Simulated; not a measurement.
# N2Dy2, PBE +U: a self-consistent calculation at fixed positions

Program: an electronic-structure code (development build), plane waves with its own PAW datasets. The cell is a known structure type with other elements put in, at an estimated volume. It was generated, and needn't be a real material.

## Input

Lengths are in Å, energies in eV and positions fractional. Keys for the starting density, mixing and convergence are left out.

```yaml
crystal:
  lattice:
    - [0.0, 5.05692427, 5.05692427]
    - [2.52846214, 0.0, 2.52846214]
    - [2.52846214, 2.52846214, 0.0]
  atoms:
    - { symbol: "N", position: [0.0, 0.0, 0.0] }
    - { symbol: "N", position: [0.5, 0.0, 0.0] }
    - { symbol: Dy, position: [0.25, 0.5, 0.5], spin: 5.0 }
    - { symbol: Dy, position: [0.75, 0.5, 0.5], spin: 5.0 }
kpoints:
  mp_grid: { grid: [3, 6, 6], shift: [0.5, 0.0, 0.0] }
magnetization:
  spin_polarized: true
scf:
  occupations: { method: fermi_dirac }
hamiltonian:
  pseudopotentials: { kind: paw }
  xc: pbe
  hubbard:
    projectors: all-electron-ortho-atomic
    sites: [{ species: Dy, l: f, u_eff: 7.47 }]
basis:
  ecutwfc: 420
```

## Result

- Free energy: -21983.6963 eV per cell, -5495.9241 eV per atom (its zero depends on the PAW datasets)
- Energy extrapolated to zero smearing: -21983.6952 eV per cell
- Valence electrons: 50
- k-points at the start of the run: 56 (the crystal's symmetry wasn't imposed)
- Spin: collinear
- Total spin moment of the cell: about 10.0 μB

Electrons near each atom are the smooth valence density's integral over a sphere (radii in Å: N 1.02, Dy 1.40). The spheres may overlap, only waves up to 11 Å⁻¹ are summed, and the values aren't ionic charges. The spin moments are the program's own, from other spheres that don't overlap.

| Atom | Electrons | Spin moment, μB |
|---|---|---|
| N 1 | 4.75 | -0.08 |
| N 2 | 4.75 | -0.08 |
| Dy 3 | 17.74 | 4.98 |
| Dy 4 | 17.74 | 4.98 |

Long-wave Fourier components of the smooth valence density, as its integral over the cell times exp(-iG·r), in electrons:

| h k l | d, Å | Re | Im |
|---|---|---|---|
| 0 0 1 | 2.920 | -17.7 | 0.00 |
| 0 1 0 | 2.920 | -17.7 | 0.00 |
| 2 1 1 | 2.920 | -17.7 | 0.00 |
| 2 0 0 | 2.920 | -17.7 | 0.00 |
| 0 1 1 | 2.529 | 27.7 | 0.00 |
| 2 0 1 | 2.529 | 27.7 | 0.00 |
| 2 1 0 | 2.529 | 27.7 | 0.00 |
| 0 1 -1 | 1.788 | 17.7 | 0.00 |
| 2 1 2 | 1.788 | 17.7 | 0.00 |
| 2 2 1 | 1.788 | 17.7 | 0.00 |
| 2 0 -1 | 1.788 | 17.7 | 0.00 |
| 2 -1 0 | 1.788 | 17.7 | 0.00 |
| 4 1 1 | 1.788 | 17.7 | 0.00 |
| 2 2 2 | 1.525 | -9.22 | 0.00 |

This state isn't known to be the ground state. An open f shell has many self-consistent states, and a run often ends in a higher one.
